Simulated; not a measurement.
# Rh2MoSn2, r2SCAN: a self-consistent calculation at fixed positions

Program: an electronic-structure code (development build), plane waves with its own PAW datasets. The cell is a known structure type with other elements put in, at an estimated volume. It was generated, and needn't be a real material.

## Input

Lengths are in Å, energies in eV and positions fractional. Keys for the starting density, mixing and convergence are left out.

```yaml
crystal:
  lattice:
    - [0.0, 4.170076, 0.0]
    - [4.170076, 0.0, 0.0]
    - [2.085038, 2.085038, -5.220197]
  atoms:
    - { symbol: Rh, position: [0.75, 0.25, 0.5] }
    - { symbol: Rh, position: [0.25, 0.75, 0.5] }
    - { symbol: Mo, position: [0.0, 0.0, 0.0] }
    - { symbol: Sn, position: [0.38, 0.38, 0.24] }
    - { symbol: Sn, position: [0.62, 0.62, 0.76] }
kpoints:
  mp_grid: { grid: [5, 5, 4], shift: [0.0, 0.0, 0.0] }
magnetization:
  spin_polarized: false
scf:
  occupations: { method: fermi_dirac }
  lower_state_search: "off"
hamiltonian:
  pseudopotentials: { kind: paw }
  xc: r2scan
basis:
  ecutwfc: 500
```

## Result

- Free energy: -29872.8143 eV per cell, -5974.5629 eV per atom (its zero depends on the PAW datasets)
- Energy extrapolated to zero smearing: -29872.7189 eV per cell
- Valence electrons: 76
- k-points at the start of the run: 33
- Spin: not polarised

Electrons near each atom are the smooth valence density's integral over a sphere (radii in Å: Rh 1.40, Mo 1.40, Sn 1.40). The spheres may overlap, only waves up to 11 Å⁻¹ are summed, and the values aren't ionic charges.

| Atom | Electrons |
|---|---|
| Rh 1 | 16.59 |
| Rh 2 | 16.59 |
| Mo 3 | 12.14 |
| Sn 4 | 12.81 |
| Sn 5 | 12.81 |

Long-wave Fourier components of the smooth valence density, as its integral over the cell times exp(-iG·r), in electrons:

| h k l | d, Å | Re | Im |
|---|---|---|---|
| 0 0 1 | 5.220 | -16.4 | 0.00 |
| 0 1 0 | 3.873 | -4.79 | 0.00 |
| 0 1 1 | 3.873 | -4.79 | 0.00 |
| 1 0 0 | 3.873 | -4.79 | 0.00 |
| 1 0 1 | 3.873 | -4.79 | 0.00 |
| 1 1 1 | 2.949 | 2.37 | 0.00 |
| 1 -1 0 | 2.949 | 2.36 | 0.00 |
| 0 1 2 | 2.672 | 16.0 | 0.00 |
| 0 1 -1 | 2.672 | 16.0 | 0.00 |
| 1 0 2 | 2.672 | 16.0 | 0.00 |
| 1 0 -1 | 2.672 | 16.0 | 0.00 |
| 0 0 2 | 2.610 | 11.1 | 0.00 |
| 1 1 0 | 2.567 | 25.7 | 0.00 |
| 1 1 2 | 2.567 | 25.7 | 0.00 |

This state isn't known to be the ground state.
